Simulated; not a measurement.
# AuZn, PBE: a self-consistent calculation at fixed positions

Program: an electronic-structure code (development build), plane waves with its own PAW datasets. The cell is strained, with displaced atoms. It was generated, and needn't be a real material.

## Input

Lengths are in Å, energies in eV and positions fractional. Keys for the starting density, mixing and convergence are left out.

```yaml
crystal:
  lattice:
    - [3.1279, -0.01093, -0.051215]
    - [-0.01093, 3.311468, 0.104959]
    - [-0.051215, 0.104959, 3.208965]
  atoms:
    - { symbol: Au, position: [0.895103, 0.111923, 0.933438] }
    - { symbol: Zn, position: [0.469929, 0.497991, 0.455192] }
kpoints:
  mp_grid: { grid: [6, 5, 6], shift: [0.0, 0.0, 0.0] }
magnetization:
  spin_polarized: false
scf:
  occupations: { method: fermi_dirac }
  lower_state_search: "off"
hamiltonian:
  pseudopotentials: { kind: paw }
  xc: pbe
basis:
  ecutwfc: 420
```

## Result

- Free energy: -16468.3537 eV per cell, -8234.1768 eV per atom (its zero depends on the PAW datasets)
- Energy extrapolated to zero smearing: -16468.3435 eV per cell
- Valence electrons: 31
- k-points at the start of the run: 92
- Spin: not polarised

Electrons near each atom are the smooth valence density's integral over a sphere (radii in Å: Au 1.40, Zn 1.40). The spheres may overlap, only waves up to 11 Å⁻¹ are summed, and the values aren't ionic charges.

| Atom | Electrons |
|---|---|
| Au 1 | 17.94 |
| Zn 2 | 11.44 |

Long-wave Fourier components of the smooth valence density, as its integral over the cell times exp(-iG·r), in electrons:

| h k l | d, Å | Re | Im |
|---|---|---|---|
| 0 1 0 | 3.306 | 0.79 | -8.36 |
| 0 0 1 | 3.203 | 2.93 | 2.63 |
| 1 0 0 | 3.127 | 1.13 | 5.85 |
| 0 1 1 | 2.378 | 15.7 | -0.45 |
| 1 -1 0 | 2.278 | 8.68 | 9.60 |
| 1 0 -1 | 2.274 | 15.3 | 1.39 |
| 1 1 0 | 2.266 | 15.4 | 1.03 |
| 0 1 -1 | 2.230 | 10.3 | -9.32 |
| 1 0 1 | 2.202 | 9.98 | 10.3 |
| 1 -1 -1 | 1.918 | -2.31 | 5.96 |
| 1 1 1 | 1.868 | 0.45 | -0.51 |
| 1 1 -1 | 1.832 | -0.54 | -2.22 |
| 1 -1 1 | 1.800 | -6.44 | 3.10 |
| 0 2 0 | 1.653 | 6.16 | -4.61 |

This state isn't known to be the ground state.
